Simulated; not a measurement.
# BaNd2NiO5, a composed functional: a self-consistent calculation at fixed positions

Program: an electronic-structure code (development build), plane waves with its own PAW datasets. The cell is strained, with displaced atoms. It was generated, and needn't be a real material.

## Input

Lengths are in Å, energies in eV and positions fractional. Keys for the starting density, mixing and convergence are left out.

```yaml
crystal:
  lattice:
    - [-0.032415, 5.845394, -0.059786]
    - [3.819821, -0.020923, 0.04575]
    - [1.82411, 2.970938, -5.649694]
  atoms:
    - { symbol: Ba, position: [0.998114, 0.001807, 0.004544] }
    - { symbol: Nd, position: [0.708047, 0.204927, 0.588624] }
    - { symbol: Nd, position: [0.300942, 0.801847, 0.403269] }
    - { symbol: Ni, position: [0.490922, 0.495681, 0.999732] }
    - { symbol: O, position: [0.114352, 0.354659, 0.285111] }
    - { symbol: O, position: [0.598191, 0.35033, 0.2913] }
    - { symbol: O, position: [0.889466, 0.656765, 0.70917] }
    - { symbol: O, position: [0.398168, 0.635137, 0.71559] }
    - { symbol: O, position: [0.499542, 0.003385, 0.995274] }
kpoints:
  mp_grid: { grid: [4, 5, 3], shift: [0.0, 0.5, 0.0] }
magnetization:
  spin_polarized: false
scf:
  occupations: { method: fermi_dirac }
  lower_state_search: "off"
hamiltonian:
  pseudopotentials: { kind: paw }
  xc: { exchange: slater, correlation: lda }
basis:
  ecutwfc: 420
```

## Result

- Free energy: -28626.1089 eV per cell, -3180.6788 eV per atom (its zero depends on the PAW datasets)
- Energy extrapolated to zero smearing: -28625.5677 eV per cell
- Valence electrons: 86
- k-points at the start of the run: 31
- Spin: not polarised

Electrons near each atom are the smooth valence density's integral over a sphere (radii in Å: Ba 1.40, Nd 1.40, Ni 1.38, O 0.95). The spheres may overlap, only waves up to 11 Å⁻¹ are summed, and the values aren't ionic charges.

| Atom | Electrons |
|---|---|
| Ba 1 | 7.36 |
| Nd 2 | 11.72 |
| Nd 3 | 11.70 |
| Ni 4 | 18.12 |
| O 5 | 5.63 |
| O 6 | 5.61 |
| O 7 | 5.61 |
| O 8 | 5.60 |
| O 9 | 5.72 |

Long-wave Fourier components of the smooth valence density, as its integral over the cell times exp(-iG·r), in electrons:

| h k l | d, Å | Re | Im |
|---|---|---|---|
| 0 0 1 | 5.641 | 5.57 | -0.45 |
| 1 0 1 | 5.233 | -21.5 | -1.36 |
| 1 0 0 | 5.146 | -21.5 | -0.89 |
| 0 1 0 | 3.644 | -12.3 | -0.73 |
| 0 1 1 | 3.591 | -13.3 | -0.58 |
| 1 -1 0 | 3.212 | 0.02 | 0.49 |
| 1 0 2 | 3.192 | -3.17 | -1.27 |
| 1 1 1 | 3.181 | -0.98 | 1.38 |
| 1 0 -1 | 3.133 | -3.42 | -1.32 |
| 2 0 1 | 2.922 | 15.9 | 1.33 |
| 1 -1 1 | 2.830 | 21.8 | 1.18 |
| 0 0 2 | 2.820 | 9.98 | 0.42 |
| 1 1 0 | 2.782 | 21.5 | 1.57 |
| 1 1 2 | 2.760 | 21.5 | 0.60 |

This state isn't known to be the ground state.
